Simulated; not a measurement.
# SeY, PBE with spin-orbit coupling: a self-consistent calculation at fixed positions

Program: an electronic-structure code (development build), plane waves with its own PAW datasets. The cell matches entry 1527462 of the Crystallography Open Database, at 0.978 times its volume per atom.

## Input

Lengths are in Å, energies in eV and positions fractional. Keys for the starting density, mixing and convergence are left out.

```yaml
crystal:
  lattice:
    - [0.0, 2.85337532, 2.85337532]
    - [2.85337532, 0.0, 2.85337532]
    - [2.85337532, 2.85337532, 0.0]
  atoms:
    - { symbol: Se, position: [0.5, 0.5, 0.5] }
    - { symbol: "Y", position: [0.0, 0.0, 0.0] }
kpoints:
  mp_grid: { grid: [6, 6, 6], shift: [0.0, 0.0, 0.0] }
magnetization:
  noncollinear: true
  spin_orbit: true
scf:
  occupations: { method: fermi_dirac, width: 0.1463 }
hamiltonian:
  pseudopotentials: { kind: paw_fr }
  xc: pbe
basis:
  ecutwfc: 420
```

## Result

- Free energy: -9322.2254 eV per cell, -4661.1127 eV per atom (its zero depends on the PAW datasets)
- Energy extrapolated to zero smearing: -9322.1975 eV per cell
- Valence electrons: 27
- k-points at the start of the run: 16
- Spin: spinor wavefunctions, with every site's spin moment under 0.01 μB

Electrons near each atom are the smooth valence density's integral over a sphere (radii in Å: Se 1.40, Y 1.40). The spheres may overlap, only waves up to 11 Å⁻¹ are summed, and the values aren't ionic charges.

| Atom | Electrons |
|---|---|
| Se 1 | 15.26 |
| Y 2 | 8.89 |

Long-wave Fourier components of the smooth valence density, as its integral over the cell times exp(-iG·r), in electrons:

| h k l | d, Å | Re | Im |
|---|---|---|---|
| 0 1 0 | 3.295 | -5.76 | 0.00 |
| 1 0 0 | 3.295 | -5.76 | 0.00 |
| 0 0 1 | 3.295 | -5.76 | 0.00 |
| 1 1 1 | 3.295 | -5.76 | 0.00 |
| 0 1 1 | 2.853 | 15.5 | 0.00 |
| 1 0 1 | 2.853 | 15.5 | 0.00 |
| 1 1 0 | 2.853 | 15.5 | 0.00 |
| 1 -1 0 | 2.018 | 10.7 | 0.00 |
| 0 1 -1 | 2.018 | 10.7 | 0.00 |
| 1 0 -1 | 2.018 | 10.7 | 0.00 |
| 1 2 1 | 2.018 | 10.7 | 0.00 |
| 2 1 1 | 2.018 | 10.7 | 0.00 |
| 1 1 2 | 2.018 | 10.7 | 0.00 |
| 0 2 1 | 1.721 | -4.58 | 0.00 |

This state isn't known to be the ground state.
